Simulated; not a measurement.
# Mg2Sb2Ba, PBE: a self-consistent calculation at fixed positions

Program: an electronic-structure code (development build), plane waves with its own PAW datasets. The cell is strained, with displaced atoms. It was generated, and needn't be a real material.

## Input

Lengths are in Å, energies in eV and positions fractional. Keys for the starting density, mixing and convergence are left out.

```yaml
crystal:
  lattice:
    - [2.313936, 4.057579, 0.032632]
    - [-2.419293, 4.118407, 0.093873]
    - [-0.103994, 0.124027, 7.520641]
  atoms:
    - { symbol: Mg, position: [0.346956, 0.359496, 0.629884] }
    - { symbol: Mg, position: [0.601801, 0.678964, 0.303988] }
    - { symbol: Sb, position: [0.387983, 0.2509, 0.262115] }
    - { symbol: Sb, position: [0.650186, 0.603653, 0.762437] }
    - { symbol: Ba, position: [0.021147, 0.026059, 0.063436] }
kpoints:
  mp_grid: { grid: [5, 4, 3], shift: [0.5, 0.0, 0.0] }
magnetization:
  spin_polarized: false
scf:
  occupations: { method: fermi_dirac }
  lower_state_search: "off"
hamiltonian:
  pseudopotentials: { kind: paw }
  xc: pbe
basis:
  ecutwfc: 420
```

## Result

- Free energy: -22766.6033 eV per cell, -4553.3207 eV per atom (its zero depends on the PAW datasets)
- Energy extrapolated to zero smearing: -22766.5951 eV per cell
- Valence electrons: 60
- k-points at the start of the run: 31
- Spin: not polarised

Electrons near each atom are the smooth valence density's integral over a sphere (radii in Å: Mg 1.40, Sb 1.40, Ba 1.40). The spheres may overlap, only waves up to 11 Å⁻¹ are summed, and the values aren't ionic charges.

| Atom | Electrons |
|---|---|
| Mg 1 | 8.97 |
| Mg 2 | 9.13 |
| Sb 3 | 13.51 |
| Sb 4 | 13.24 |
| Ba 5 | 7.54 |

Long-wave Fourier components of the smooth valence density, as its integral over the cell times exp(-iG·r), in electrons:

| h k l | d, Å | Re | Im |
|---|---|---|---|
| 0 0 1 | 7.516 | -1.81 | -5.04 |
| 0 1 0 | 4.139 | -12.1 | -4.31 |
| 1 1 0 | 4.085 | -5.94 | -4.34 |
| 1 0 0 | 4.050 | -20.6 | -0.68 |
| 0 0 2 | 3.758 | -24.0 | -3.15 |
| 0 1 1 | 3.687 | 1.88 | -8.12 |
| 1 1 1 | 3.638 | 11.7 | -0.58 |
| 1 0 -1 | 3.576 | 15.5 | 0.66 |
| 0 1 -1 | 3.568 | 13.8 | 12.5 |
| 1 0 1 | 3.555 | 2.96 | 6.00 |
| 1 1 -1 | 3.543 | 1.21 | -9.63 |
| 0 1 2 | 2.838 | 2.34 | -2.24 |
| 1 1 2 | 2.810 | 19.2 | 4.19 |
| 1 0 -2 | 2.764 | 26.2 | -1.02 |

This state isn't known to be the ground state.
